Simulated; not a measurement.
# NdIrV4Si2, r2SCAN +U: a self-consistent calculation at fixed positions

Program: an electronic-structure code (development build), plane waves with its own PAW datasets. The cell is a known structure type with other elements put in, at an estimated volume. It was generated, and needn't be a real material.

## Input

Lengths are in Å, energies in eV and positions fractional. Keys for the starting density, mixing and convergence are left out.

```yaml
crystal:
  lattice:
    - [4.16897562, 0.0, 0.0]
    - [0.0, 4.16897562, 0.0]
    - [0.0, 0.0, 8.21966069]
  atoms:
    - { symbol: Nd, position: [0.0, 0.0, 0.5], spin: 3.0 }
    - { symbol: Ir, position: [0.0, 0.0, 0.0], spin: 1.0 }
    - { symbol: V, position: [0.0, 0.5, 0.167], spin: 2.0 }
    - { symbol: V, position: [0.5, 0.0, 0.167], spin: 2.0 }
    - { symbol: V, position: [0.0, 0.5, 0.833], spin: 2.0 }
    - { symbol: V, position: [0.5, 0.0, 0.833], spin: 2.0 }
    - { symbol: Si, position: [0.5, 0.5, 0.3578] }
    - { symbol: Si, position: [0.5, 0.5, 0.6422] }
kpoints:
  mp_grid: { grid: [4, 4, 3], shift: [0.5, 0.5, 0.5] }
magnetization:
  spin_polarized: true
scf:
  occupations: { method: cold, width: 0.0206 }
hamiltonian:
  pseudopotentials: { kind: paw }
  xc: r2scan
  hubbard:
    projectors: all-electron-ortho-atomic
    sites:
      - { species: Nd, l: f, u_eff: 2.13 }
      - { species: V, l: d, u_eff: 6.89 }
basis:
  ecutwfc: 500
```

## Result

- Free energy: -32226.7982 eV per cell, -4028.3498 eV per atom (its zero depends on the PAW datasets)
- Energy extrapolated to zero smearing: -32226.7982 eV per cell
- Valence electrons: 91
- k-points at the start of the run: 24 (the crystal's symmetry wasn't imposed)
- Spin: collinear
- Total spin moment of the cell: about 3.2 μB

Electrons near each atom are the smooth valence density's integral over a sphere (radii in Å: Nd 1.40, Ir 1.40, V 1.40, Si 1.40). The spheres may overlap, only waves up to 11 Å⁻¹ are summed, and the values aren't ionic charges. The spin moments are the program's own, from other spheres that don't overlap.

| Atom | Electrons | Spin moment, μB |
|---|---|---|
| Nd 1 | 11.48 | 3.11 |
| Ir 2 | 16.68 | -0.01 |
| V 3 | 12.21 | -2.47 |
| V 4 | 12.21 | 2.47 |
| V 5 | 12.21 | -2.47 |
| V 6 | 12.21 | 2.47 |
| Si 7 | 3.66 | -0.01 |
| Si 8 | 3.66 | -0.01 |

Long-wave Fourier components of the smooth valence density, as its integral over the cell times exp(-iG·r), in electrons:

| h k l | d, Å | Re | Im |
|---|---|---|---|
| 0 0 1 | 8.220 | 23.1 | 0.00 |
| 0 1 0 | 4.169 | 17.7 | 0.00 |
| 1 0 0 | 4.169 | 17.7 | 0.00 |
| 0 0 2 | 4.110 | 0.48 | 0.00 |
| 0 1 1 | 3.718 | 6.15 | 0.00 |
| 0 1 -1 | 3.718 | 6.15 | 0.00 |
| 1 0 1 | 3.718 | 6.14 | 0.00 |
| 1 0 -1 | 3.718 | 6.14 | 0.00 |
| 1 1 0 | 2.948 | -14.4 | 0.00 |
| 1 -1 0 | 2.948 | -14.4 | 0.00 |
| 0 1 2 | 2.927 | 16.6 | 0.00 |
| 0 1 -2 | 2.927 | 16.6 | 0.00 |
| 1 0 2 | 2.927 | 16.6 | 0.00 |
| 1 0 -2 | 2.927 | 16.6 | 0.00 |

This state isn't known to be the ground state. An open f shell has many self-consistent states, and a run often ends in a higher one.
